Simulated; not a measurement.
# Ni2CeSi2, PBE: a self-consistent calculation at fixed positions

Program: an electronic-structure code (development build), plane waves with its own PAW datasets. The cell matches entry 1526699 of the Crystallography Open Database, at 0.988 times its volume per atom.

## Input

Lengths are in Å, energies in eV and positions fractional. Keys for the starting density, mixing and convergence are left out.

```yaml
crystal:
  lattice:
    - [-2.0048561, 2.0048561, 4.75878806]
    - [2.0048561, -2.0048561, 4.75878806]
    - [2.0048561, 2.0048561, -4.75878806]
  atoms:
    - { symbol: Ni, position: [0.75, 0.25, 0.5] }
    - { symbol: Ni, position: [0.25, 0.75, 0.5] }
    - { symbol: Ce, position: [0.0, 0.0, 0.0] }
    - { symbol: Si, position: [0.371, 0.371, 0.0] }
    - { symbol: Si, position: [0.629, 0.629, 0.0] }
kpoints:
  mp_grid: { grid: [5, 5, 6], shift: [0.5, 0.5, 0.5] }
magnetization:
  spin_polarized: true
scf:
  occupations: { method: fermi_dirac }
hamiltonian:
  pseudopotentials: { kind: paw }
  xc: pbe
basis:
  ecutwfc: 420
```

## Result

- Free energy: -19530.7705 eV per cell, -3906.1541 eV per atom (its zero depends on the PAW datasets)
- Energy extrapolated to zero smearing: -19530.6691 eV per cell
- Valence electrons: 56
- k-points at the start of the run: 45
- Spin: collinear, with every site's spin moment under 0.01 μB

Electrons near each atom are the smooth valence density's integral over a sphere (radii in Å: Ni 1.38, Ce 1.40, Si 1.40). The spheres may overlap, only waves up to 11 Å⁻¹ are summed, and the values aren't ionic charges.

| Atom | Electrons |
|---|---|
| Ni 1 | 17.97 |
| Ni 2 | 17.97 |
| Ce 3 | 9.39 |
| Si 4 | 3.74 |
| Si 5 | 3.74 |

Long-wave Fourier components of the smooth valence density, as its integral over the cell times exp(-iG·r), in electrons:

| h k l | d, Å | Re | Im |
|---|---|---|---|
| 1 1 -1 | 4.759 | -24.2 | 0.00 |
| 0 1 0 | 3.695 | 3.75 | 0.00 |
| 0 1 -1 | 3.695 | 3.75 | 0.00 |
| 1 0 0 | 3.695 | 3.75 | 0.00 |
| 1 0 -1 | 3.695 | 3.75 | 0.00 |
| 0 0 1 | 2.835 | -20.7 | 0.00 |
| 1 -1 0 | 2.835 | -20.7 | 0.00 |
| 1 2 -2 | 2.488 | 3.86 | 0.00 |
| 1 2 -1 | 2.488 | 3.86 | 0.00 |
| 2 1 -2 | 2.488 | 3.86 | 0.00 |
| 2 1 -1 | 2.488 | 3.86 | 0.00 |
| 0 2 -1 | 2.436 | 27.0 | 0.00 |
| 1 1 0 | 2.436 | 27.0 | 0.00 |
| 1 1 -2 | 2.436 | 27.0 | 0.00 |

This state isn't known to be the ground state. An open f shell has many self-consistent states, and a run often ends in a higher one.
